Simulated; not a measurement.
# AsNi2Mg, PBE: a self-consistent calculation at fixed positions

Program: an electronic-structure code (development build), plane waves with its own PAW datasets. The cell is a known structure type with other elements put in, then strained and with its atoms displaced. It was generated, and needn't be a real material.

## Input

Lengths are in Å, energies in eV and positions fractional. Keys for the starting density, mixing and convergence are left out.

```yaml
crystal:
  lattice:
    - [0.024551, 2.879497, 2.784422]
    - [2.8543, 0.028264, 2.780709]
    - [2.910567, 2.93205, -0.028002]
  atoms:
    - { symbol: As, position: [0.473243, 0.530108, 0.495759] }
    - { symbol: Ni, position: [0.234317, 0.266513, 0.272359] }
    - { symbol: Ni, position: [0.74794, 0.773098, 0.729477] }
    - { symbol: Mg, position: [0.005708, 0.036529, 0.021] }
kpoints:
  mp_grid: { grid: [6, 6, 5], shift: [0.0, 0.0, 0.5] }
magnetization:
  spin_polarized: false
scf:
  occupations: { method: fermi_dirac }
  lower_state_search: "off"
hamiltonian:
  pseudopotentials: { kind: paw }
  xc: pbe
basis:
  ecutwfc: 420
```

## Result

- Free energy: -18459.6518 eV per cell, -4614.9130 eV per atom (its zero depends on the PAW datasets)
- Energy extrapolated to zero smearing: -18459.6209 eV per cell
- Valence electrons: 61
- k-points at the start of the run: 92
- Spin: not polarised

Electrons near each atom are the smooth valence density's integral over a sphere (radii in Å: As 1.40, Ni 1.38, Mg 1.40). The spheres may overlap, only waves up to 11 Å⁻¹ are summed, and the values aren't ionic charges.

| Atom | Electrons |
|---|---|
| As 1 | 14.55 |
| Ni 2 | 18.04 |
| Ni 3 | 18.04 |
| Mg 4 | 9.74 |

Long-wave Fourier components of the smooth valence density, as its integral over the cell times exp(-iG·r), in electrons:

| h k l | d, Å | Re | Im |
|---|---|---|---|
| 0 0 1 | 3.345 | -7.17 | -1.26 |
| 1 1 1 | 3.301 | -1.74 | -3.11 |
| 1 0 0 | 3.266 | -1.80 | -1.97 |
| 0 1 0 | 3.260 | -2.58 | 0.22 |
| 1 0 1 | 2.891 | -10.2 | -0.61 |
| 0 1 1 | 2.869 | -10.2 | -0.62 |
| 1 1 0 | 2.796 | -10.1 | -0.21 |
| 1 1 2 | 2.066 | 33.4 | -4.40 |
| 0 1 -1 | 2.018 | 33.5 | -4.56 |
| 1 0 -1 | 2.014 | 33.6 | 2.84 |
| 1 -1 0 | 2.009 | 33.0 | 7.37 |
| 2 1 1 | 2.002 | 33.2 | -1.57 |
| 1 2 1 | 1.992 | 32.1 | -8.76 |
| 1 0 2 | 1.756 | 3.15 | -2.73 |

This state isn't known to be the ground state.
